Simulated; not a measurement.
# C, PBE: a self-consistent calculation at fixed positions

Program: an electronic-structure code (development build), plane waves with its own PAW datasets. The system is an isolated atom, molecule or cluster in a periodic box.

## Input

Lengths are in Å, energies in eV and positions fractional. Keys for the starting density, mixing and convergence are left out.

```yaml
crystal:
  lattice:
    - [11.333205, 0.0, 0.0]
    - [0.0, 9.263636, 0.0]
    - [0.0, 0.0, 8.722922]
  atoms:
    - { symbol: C, position: [0.280718, 0.574153, 0.574837] }
kpoints:
  mp_grid: { grid: [1, 1, 1], shift: [0.0, 0.0, 0.0] }
magnetization:
  spin_polarized: false
scf:
  occupations: { method: cold, width: 0.0124 }
  lower_state_search: "off"
hamiltonian:
  pseudopotentials: { kind: paw }
  xc: pbe
basis:
  ecutwfc: 420
```

## Result

- Free energy: -241.7201 eV per cell, -241.7201 eV per atom (its zero depends on the PAW datasets)
- Energy extrapolated to zero smearing: -241.7159 eV per cell
- Valence electrons: 4
- k-points at the start of the run: 1
- Spin: not polarised

Electrons near each atom are the smooth valence density's integral over a sphere (radii in Å: C 1.06). The spheres may overlap, only waves up to 11 Å⁻¹ are summed, and the values aren't ionic charges.

| Atom | Electrons |
|---|---|
| C 1 | 2.86 |

Long-wave Fourier components of the smooth valence density, as its integral over the cell times exp(-iG·r), in electrons:

| h k l | d, Å | Re | Im |
|---|---|---|---|
| 1 0 0 | 11.333 | -0.73 | -3.73 |
| 0 1 0 | 9.264 | -3.31 | 1.66 |
| 0 0 1 | 8.723 | -3.27 | 1.66 |
| 1 1 0 | 7.172 | 2.16 | 2.79 |
| 1 -1 0 | 7.172 | -0.95 | 3.40 |
| 1 0 1 | 6.912 | 2.15 | 2.75 |
| 1 0 -1 | 6.912 | -0.96 | 3.36 |
| 0 1 1 | 6.351 | 2.02 | -2.75 |
| 0 1 -1 | 6.351 | 3.41 | 0.01 |
| 2 0 0 | 5.667 | -3.04 | 1.23 |
| 1 1 1 | 5.540 | -2.94 | -1.39 |
| 1 1 -1 | 5.540 | -0.61 | -3.19 |
| 1 -1 1 | 5.540 | -0.64 | -3.19 |
| 1 -1 -1 | 5.540 | 2.20 | -2.39 |

This state isn't known to be the ground state.
